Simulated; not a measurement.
# Fe2P2, r2SCAN +U: a self-consistent calculation at fixed positions

Program: an electronic-structure code (development build), plane waves with its own PAW datasets. The cell is a known structure type with other elements put in, at an estimated volume. It was generated, and needn't be a real material.

## Input

Lengths are in Å, energies in eV and positions fractional. Keys for the starting density, mixing and convergence are left out.

```yaml
crystal:
  lattice:
    - [5.12023909, 2.56011954, 2.56011954]
    - [2.56011954, 5.12023909, 2.56011954]
    - [2.56011954, 2.56011954, 5.12023909]
  atoms:
    - { symbol: Fe, position: [0.0, 0.0, 0.0], spin: 5.0 }
    - { symbol: Fe, position: [0.5, 0.5, 0.5], spin: 5.0 }
    - { symbol: P, position: [0.25, 0.25, 0.25] }
    - { symbol: P, position: [0.75, 0.75, 0.75] }
kpoints:
  mp_grid: { grid: [6, 6, 6], shift: [0.0, 0.0, 0.0] }
magnetization:
  spin_polarized: true
scf:
  occupations: { method: fermi_dirac }
hamiltonian:
  pseudopotentials: { kind: paw }
  xc: r2scan
  hubbard:
    projectors: all-electron-ortho-atomic
    sites: [{ species: Fe, l: d, u_eff: 6.07 }]
basis:
  ecutwfc: 500
```

## Result

- Free energy: -10485.5235 eV per cell, -2621.3809 eV per atom (its zero depends on the PAW datasets)
- Energy extrapolated to zero smearing: -10485.5006 eV per cell
- Valence electrons: 42
- k-points at the start of the run: 112 (the crystal's symmetry wasn't imposed)
- Spin: collinear
- Total spin moment of the cell: about 6.2 μB

Electrons near each atom are the smooth valence density's integral over a sphere (radii in Å: Fe 1.40, P 1.39). The spheres may overlap, only waves up to 11 Å⁻¹ are summed, and the values aren't ionic charges. The spin moments are the program's own, from other spheres that don't overlap.

| Atom | Electrons | Spin moment, μB |
|---|---|---|
| Fe 1 | 15.17 | 3.51 |
| Fe 2 | 15.17 | 3.51 |
| P 3 | 4.58 | -0.39 |
| P 4 | 4.58 | -0.39 |

Long-wave Fourier components of the smooth valence density, as its integral over the cell times exp(-iG·r), in electrons:

| h k l | d, Å | Re | Im |
|---|---|---|---|
| 0 0 1 | 3.088 | 0.07 | 0.00 |
| 0 1 0 | 3.088 | -0.07 | 0.00 |
| 0 1 1 | 2.956 | 18.9 | 0.00 |
| 1 0 1 | 2.956 | 18.9 | 0.00 |
| 1 1 0 | 2.956 | 18.9 | 0.00 |
| 2 2 2 | 2.956 | 18.9 | 0.00 |
| 1 2 1 | 2.560 | 22.8 | 0.00 |
| 1 1 2 | 2.560 | 22.8 | 0.00 |
| 2 1 1 | 2.560 | 22.6 | 0.00 |
| 2 1 2 | 2.349 | 0.02 | 0.00 |
| 2 2 1 | 2.349 | -0.02 | 0.00 |
| 2 2 3 | 1.971 | 0.23 | 0.00 |
| 2 3 2 | 1.971 | -0.23 | 0.00 |
| 0 1 -1 | 1.810 | 15.4 | 0.00 |

This state isn't known to be the ground state.
